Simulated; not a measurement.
# RhGd, RPBE: a self-consistent calculation at fixed positions

Program: an electronic-structure code (development build), plane waves with its own PAW datasets. The cell is a known structure type with other elements put in, at an estimated volume. It was generated, and needn't be a real material.

## Input

Lengths are in Å, energies in eV and positions fractional. Keys for the starting density, mixing and convergence are left out.

```yaml
crystal:
  lattice:
    - [3.52340629, 0.0, 0.0]
    - [0.0, 3.52340629, 0.0]
    - [0.0, 0.0, 3.52340629]
  atoms:
    - { symbol: Rh, position: [0.0, 0.0, 0.0] }
    - { symbol: Gd, position: [0.5, 0.5, 0.5] }
kpoints:
  mp_grid: { grid: [5, 5, 5], shift: [0.5, 0.5, 0.5] }
magnetization:
  spin_polarized: false
scf:
  occupations: { method: fermi_dirac, width: 0.0661 }
  lower_state_search: "off"
hamiltonian:
  pseudopotentials: { kind: paw }
  xc: rpbe
basis:
  ecutwfc: 420
```

## Result

- Free energy: -15747.4868 eV per cell, -7873.7434 eV per atom (its zero depends on the PAW datasets)
- Energy extrapolated to zero smearing: -15747.2871 eV per cell
- Valence electrons: 35
- k-points at the start of the run: 10
- Spin: not polarised

Electrons near each atom are the smooth valence density's integral over a sphere (radii in Å: Rh 1.40, Gd 1.40). The spheres may overlap, only waves up to 11 Å⁻¹ are summed, and the values aren't ionic charges.

| Atom | Electrons |
|---|---|
| Rh 1 | 16.10 |
| Gd 2 | 15.90 |

Long-wave Fourier components of the smooth valence density, as its integral over the cell times exp(-iG·r), in electrons:

| h k l | d, Å | Re | Im |
|---|---|---|---|
| 0 0 1 | 3.523 | 0.20 | 0.00 |
| 0 1 0 | 3.523 | 0.20 | 0.00 |
| 1 0 0 | 3.523 | 0.20 | 0.00 |
| 0 1 1 | 2.491 | 17.7 | 0.00 |
| 0 1 -1 | 2.491 | 17.7 | 0.00 |
| 1 0 1 | 2.491 | 17.7 | 0.00 |
| 1 0 -1 | 2.491 | 17.7 | 0.00 |
| 1 1 0 | 2.491 | 17.7 | 0.00 |
| 1 -1 0 | 2.491 | 17.7 | 0.00 |
| 0 0 2 | 1.762 | 10.6 | 0.00 |
| 0 2 0 | 1.762 | 10.6 | 0.00 |
| 2 0 0 | 1.762 | 10.6 | 0.00 |
| 0 1 2 | 1.576 | 0.12 | 0.00 |
| 0 1 -2 | 1.576 | 0.12 | 0.00 |

A later search on this cell and these settings reached a state 2.4 meV per atom lower, so the state above isn't the ground state.
